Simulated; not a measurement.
# Hg4Pd4, r2SCAN: a self-consistent calculation at fixed positions

Program: an electronic-structure code (development build), plane waves with its own PAW datasets. The cell is a slab in vacuum. It was generated, and needn't be a real material.

## Input

Lengths are in Å, energies in eV and positions fractional. Keys for the starting density, mixing and convergence are left out.

```yaml
crystal:
  lattice:
    - [4.202757, 0.0, 0.0]
    - [0.024608, -4.19842, 0.0]
    - [0.0, 0.0, 22.36984828]
  atoms:
    - { symbol: Hg, position: [0.9814, 0.018908, 0.46273794] }
    - { symbol: Hg, position: [0.075656, 0.974538, 0.61771455] }
    - { symbol: Pd, position: [0.518526, 0.021015, 0.38067805] }
    - { symbol: Pd, position: [0.550333, 0.979606, 0.547638] }
    - { symbol: Pd, position: [0.011118, 0.498133, 0.37997576] }
    - { symbol: Pd, position: [0.085431, 0.492738, 0.53857013] }
    - { symbol: Hg, position: [0.510857, 0.479821, 0.46277513] }
    - { symbol: Hg, position: [0.57011, 0.449482, 0.62002425] }
kpoints:
  mp_grid: { grid: [4, 4, 1], shift: [0.5, 0.5, 0.0] }
magnetization:
  spin_polarized: false
scf:
  occupations: { method: gaussian, width: 0.051 }
  lower_state_search: "off"
hamiltonian:
  pseudopotentials: { kind: paw }
  xc: r2scan
efield:
  axis: 3
  dipole_correction: true
  amplitude: -0.055
basis:
  ecutwfc: 500
```

## Result

- Free energy: -83251.6591 eV per cell, -10406.4574 eV per atom (its zero depends on the PAW datasets)
- Energy extrapolated to zero smearing: -83251.6527 eV per cell
- Valence electrons: 152
- k-points at the start of the run: 8
- Spin: not polarised

Electrons near each atom are the smooth valence density's integral over a sphere (radii in Å: Hg 1.40, Pd 1.40). The spheres may overlap, only waves up to 11 Å⁻¹ are summed, and the values aren't ionic charges.

| Atom | Electrons |
|---|---|
| Hg 1 | 18.84 |
| Hg 2 | 18.74 |
| Pd 3 | 17.20 |
| Pd 4 | 17.57 |
| Pd 5 | 17.18 |
| Pd 6 | 17.56 |
| Hg 7 | 18.88 |
| Hg 8 | 18.72 |

Long-wave Fourier components of the smooth valence density, as its integral over the cell times exp(-iG·r), in electrons:

| h k l | d, Å | Re | Im |
|---|---|---|---|
| 0 0 1 | 22.370 | -128 | 2.88 |
| 0 0 2 | 11.185 | 69.4 | -4.17 |
| 0 0 3 | 7.457 | -7.00 | 3.30 |
| 0 0 4 | 5.593 | -30.2 | -0.91 |
| 0 0 5 | 4.474 | 31.8 | -1.81 |
| 1 0 0 | 4.203 | -1.56 | 0.18 |
| 0 1 0 | 4.198 | 0.37 | -7.05 |
| 1 0 1 | 4.130 | 2.96 | -1.44 |
| 1 0 -1 | 4.130 | -0.65 | 1.44 |
| 0 1 1 | 4.126 | -1.23 | 6.85 |
| 0 1 -1 | 4.126 | 0.80 | 4.63 |
| 1 0 2 | 3.934 | -3.38 | 1.75 |
| 1 0 -2 | 3.934 | 3.08 | -2.63 |
| 0 1 2 | 3.931 | 1.74 | -4.53 |

This state isn't known to be the ground state.
